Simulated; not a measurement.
# AgTe3, PBE: a self-consistent calculation at fixed positions

Program: an electronic-structure code (development build), plane waves with its own PAW datasets. The cell is strained, with displaced atoms. It was generated, and needn't be a real material.

## Input

Lengths are in Å, energies in eV and positions fractional. Keys for the starting density, mixing and convergence are left out.

```yaml
crystal:
  lattice:
    - [4.404634, 2.575424, 1.776821]
    - [-4.370314, 2.513212, 1.780752]
    - [-0.036717, -5.087092, 1.776609]
  atoms:
    - { symbol: Ag, position: [0.994092, 0.026433, 0.014658] }
    - { symbol: Te, position: [0.499777, 0.996846, 0.500295] }
    - { symbol: Te, position: [0.532605, 0.537924, 0.027547] }
    - { symbol: Te, position: [0.982226, 0.48975, 0.513752] }
kpoints:
  mp_grid: { grid: [4, 4, 4], shift: [0.0, 0.5, 0.5] }
magnetization:
  spin_polarized: false
scf:
  occupations: { method: gaussian, width: 0.0523 }
  lower_state_search: "off"
hamiltonian:
  pseudopotentials: { kind: paw }
  xc: pbe
basis:
  ecutwfc: 420
```

## Result

- Free energy: -28530.1960 eV per cell, -7132.5490 eV per atom (its zero depends on the PAW datasets)
- Energy extrapolated to zero smearing: -28530.1920 eV per cell
- Valence electrons: 67
- k-points at the start of the run: 32
- Spin: not polarised

Electrons near each atom are the smooth valence density's integral over a sphere (radii in Å: Ag 1.40, Te 1.40). The spheres may overlap, only waves up to 11 Å⁻¹ are summed, and the values aren't ionic charges.

| Atom | Electrons |
|---|---|
| Ag 1 | 17.89 |
| Te 2 | 13.99 |
| Te 3 | 13.98 |
| Te 4 | 13.98 |

Long-wave Fourier components of the smooth valence density, as the integral over the cell of the density times exp(-iG·r), in electrons:

| h k l | d, Å | Re | Im |
|---|---|---|---|
| 1 0 -1 | 4.428 | 3.54 | 0.04 |
| 1 -1 0 | 4.387 | 3.12 | 3.18 |
| 1 0 0 | 4.375 | 3.59 | 4.36 |
| 0 1 -1 | 4.374 | 3.27 | 1.20 |
| 0 0 1 | 4.371 | 3.23 | -2.43 |
| 0 1 0 | 4.361 | 3.59 | -0.25 |
| 1 -1 -1 | 3.110 | 41.0 | 6.86 |
| 1 1 -1 | 3.104 | 41.1 | -0.29 |
| 1 -1 1 | 3.083 | 41.4 | -0.47 |
| 2 -1 -1 | 2.551 | 2.14 | 5.68 |
| 2 0 -1 | 2.547 | 2.99 | -2.49 |
| 1 0 -2 | 2.545 | 2.47 | 3.50 |
| 1 1 -2 | 2.544 | 3.42 | -3.07 |
| 2 -1 0 | 2.533 | 2.87 | 2.58 |

This state isn't known to be the ground state.
